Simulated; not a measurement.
# Ba3SrAs2, PBE: a self-consistent calculation at fixed positions

Program: an electronic-structure code (development build), plane waves with its own PAW datasets. The cell is a crystal's, with a point defect. It was generated, and needn't be a real material.

## Input

Lengths are in Å, energies in eV and positions fractional. Keys for the starting density, mixing and convergence are left out.

```yaml
crystal:
  lattice:
    - [0.000216, 4.976805, 0.000942]
    - [5.000729, 0.000216, 0.01365]
    - [2.477377, 2.486916, -8.470737]
  atoms:
    - { symbol: Ba, position: [0.512339, 0.032438, 0.016702] }
    - { symbol: Sr, position: [0.997854, 0.5168, 0.982301] }
    - { symbol: Ba, position: [0.371521, 0.318435, 0.346612] }
    - { symbol: Ba, position: [0.672706, 0.705745, 0.62933] }
    - { symbol: As, position: [0.144044, 0.142726, 0.735783] }
    - { symbol: As, position: [0.843321, 0.831018, 0.285299] }
kpoints:
  mp_grid: { grid: [4, 4, 2], shift: [0.0, 0.5, 0.5] }
magnetization:
  spin_polarized: false
scf:
  occupations: { method: fermi_dirac }
  lower_state_search: "off"
hamiltonian:
  pseudopotentials: { kind: paw }
  xc: pbe
basis:
  ecutwfc: 420
```

## Result

- Free energy: -31109.7944 eV per cell, -5184.9657 eV per atom (its zero depends on the PAW datasets)
- Energy extrapolated to zero smearing: -31109.7471 eV per cell
- Valence electrons: 70
- k-points at the start of the run: 16
- Spin: not polarised

Electrons near each atom are the smooth valence density's integral over a sphere (radii in Å: Ba 1.40, Sr 1.40, As 1.40). The spheres may overlap, only waves up to 11 Å⁻¹ are summed, and the values aren't ionic charges.

| Atom | Electrons |
|---|---|
| Ba 1 | 7.45 |
| Sr 2 | 8.09 |
| Ba 3 | 7.39 |
| Ba 4 | 7.40 |
| As 5 | 14.00 |
| As 6 | 14.06 |

Long-wave Fourier components of the smooth valence density, as its integral over the cell times exp(-iG·r), in electrons:

| h k l | d, Å | Re | Im |
|---|---|---|---|
| 0 0 1 | 8.478 | 2.17 | -0.41 |
| 0 1 0 | 4.803 | 9.04 | 1.04 |
| 0 1 1 | 4.789 | 11.4 | -1.60 |
| 1 0 0 | 4.776 | 8.46 | 2.18 |
| 1 0 1 | 4.775 | 15.6 | 1.70 |
| 0 0 2 | 4.239 | -13.6 | 3.00 |
| 0 1 -1 | 3.755 | -12.8 | -3.70 |
| 1 0 -1 | 3.736 | -10.3 | -4.91 |
| 0 1 2 | 3.735 | -10.2 | -0.94 |
| 1 0 2 | 3.734 | -8.88 | 4.52 |
| 1 1 1 | 3.528 | 21.3 | 1.57 |
| 1 -1 0 | 3.527 | 21.2 | -2.64 |
| 1 1 0 | 3.262 | -20.4 | 1.57 |
| 1 -1 1 | 3.261 | -19.2 | -0.84 |

This state isn't known to be the ground state.
